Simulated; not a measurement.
# SbICa2, r2SCAN: a self-consistent calculation at fixed positions

Program: an electronic-structure code (development build), plane waves with its own PAW datasets. The cell is a known structure type with other elements put in, then strained and with its atoms displaced. It was generated, and needn't be a real material.

## Input

Lengths are in Å, energies in eV and positions fractional. Keys for the starting density, mixing and convergence are left out.

```yaml
crystal:
  lattice:
    - [2.372533, 4.119921, 0.027668]
    - [-2.172738, 4.00457, 0.217874]
    - [-2.560744, 1.535953, 7.920547]
  atoms:
    - { symbol: Sb, position: [0.471529, 0.008628, 0.50021] }
    - { symbol: I, position: [0.005201, 0.021814, 0.982575] }
    - { symbol: Ca, position: [0.2109, 0.545495, 0.697959] }
    - { symbol: Ca, position: [0.80105, 0.444992, 0.308169] }
kpoints:
  mp_grid: { grid: [5, 5, 3], shift: [0.0, 0.0, 0.0] }
magnetization:
  spin_polarized: false
scf:
  occupations: { method: fermi_dirac }
  lower_state_search: "off"
hamiltonian:
  pseudopotentials: { kind: paw }
  xc: r2scan
basis:
  ecutwfc: 500
```

## Result

- Free energy: -17676.1070 eV per cell, -4419.0268 eV per atom (its zero depends on the PAW datasets)
- Energy extrapolated to zero smearing: -17676.1070 eV per cell
- Valence electrons: 52
- k-points at the start of the run: 38
- Spin: not polarised

Electrons near each atom are the smooth valence density's integral over a sphere (radii in Å: Sb 1.40, I 1.40, Ca 1.40). The spheres may overlap, only waves up to 11 Å⁻¹ are summed, and the values aren't ionic charges.

| Atom | Electrons |
|---|---|
| Sb 1 | 13.36 |
| I 2 | 15.13 |
| Ca 3 | 8.38 |
| Ca 4 | 8.38 |

Long-wave Fourier components of the smooth valence density, as its integral over the cell times exp(-iG·r), in electrons:

| h k l | d, Å | Re | Im |
|---|---|---|---|
| 0 0 1 | 7.753 | -4.46 | 1.85 |
| 1 0 0 | 3.958 | 5.34 | -2.55 |
| 1 1 0 | 3.949 | 1.75 | -3.47 |
| 1 1 1 | 3.905 | 10.4 | 0.95 |
| 0 1 1 | 3.879 | 1.79 | 0.26 |
| 0 0 2 | 3.876 | 12.6 | 3.05 |
| 1 0 -1 | 3.876 | 9.54 | 0.45 |
| 0 1 0 | 3.560 | 9.66 | -2.51 |
| 0 1 2 | 3.385 | 32.3 | 0.25 |
| 1 0 1 | 3.255 | 29.7 | 2.00 |
| 1 1 -1 | 3.229 | 30.7 | -1.63 |
| 1 1 2 | 3.157 | 8.55 | -0.97 |
| 1 0 -2 | 3.122 | 5.75 | -4.28 |
| 0 1 -1 | 2.833 | 7.50 | -1.58 |

This state isn't known to be the ground state.
